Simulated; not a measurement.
# Zr2Ti2As2, a composed functional: a self-consistent calculation at fixed positions

Program: an electronic-structure code (development build), plane waves with its own PAW datasets. The cell is strained, with displaced atoms. It was generated, and needn't be a real material.

## Input

Lengths are in Å, energies in eV and positions fractional. Keys for the starting density, mixing and convergence are left out.

```yaml
crystal:
  lattice:
    - [0.058235, 3.736824, 0.099522]
    - [3.673745, 0.058235, -0.010262]
    - [1.886015, 1.70333, -7.241831]
  atoms:
    - { symbol: Zr, position: [0.328668, 0.330454, 0.356681] }
    - { symbol: Zr, position: [0.657983, 0.657102, 0.639347] }
    - { symbol: Ti, position: [0.495622, 0.012369, 0.990897] }
    - { symbol: Ti, position: [0.972842, 0.5019, 0.00172] }
    - { symbol: As, position: [0.081599, 0.135234, 0.750016] }
    - { symbol: As, position: [0.856656, 0.867197, 0.2611] }
kpoints:
  mp_grid: { grid: [5, 5, 3], shift: [0.5, 0.5, 0.0] }
magnetization:
  spin_polarized: false
scf:
  occupations: { method: fermi_dirac }
  lower_state_search: "off"
hamiltonian:
  pseudopotentials: { kind: paw }
  xc: { exchange: { pbe: 0.81, rpw86: 0.19 }, correlation: lda }
basis:
  ecutwfc: 420
```

## Result

- Free energy: -23327.2593 eV per cell, -3887.8765 eV per atom (its zero depends on the PAW datasets)
- Energy extrapolated to zero smearing: -23327.2104 eV per cell
- Valence electrons: 78
- k-points at the start of the run: 38
- Spin: not polarised

Electrons near each atom are the smooth valence density's integral over a sphere (radii in Å: Zr 1.40, Ti 1.40, As 1.40). The spheres may overlap, only waves up to 11 Å⁻¹ are summed, and the values aren't ionic charges.

| Atom | Electrons |
|---|---|
| Zr 1 | 10.20 |
| Zr 2 | 10.22 |
| Ti 3 | 11.33 |
| Ti 4 | 11.34 |
| As 5 | 14.69 |
| As 6 | 14.65 |

Long-wave Fourier components of the smooth valence density, as its integral over the cell times exp(-iG·r), in electrons:

| h k l | d, Å | Re | Im |
|---|---|---|---|
| 0 0 1 | 7.279 | 7.63 | 0.38 |
| 1 0 0 | 3.662 | 9.24 | 4.25 |
| 0 0 2 | 3.639 | -8.50 | 2.31 |
| 1 0 1 | 3.569 | 8.68 | 2.58 |
| 0 1 1 | 3.567 | 11.3 | -0.93 |
| 0 1 0 | 3.555 | 7.35 | -0.96 |
| 1 0 -1 | 3.037 | -1.65 | -1.22 |
| 0 1 2 | 2.938 | -3.39 | 2.35 |
| 0 1 -1 | 2.919 | -4.03 | -1.08 |
| 1 0 2 | 2.885 | -5.10 | -1.22 |
| 1 1 1 | 2.660 | 15.2 | 2.74 |
| 1 -1 0 | 2.577 | 14.7 | 1.80 |
| 1 1 0 | 2.525 | -16.6 | -0.96 |
| 1 1 2 | 2.472 | -20.9 | -2.17 |

This state isn't known to be the ground state.
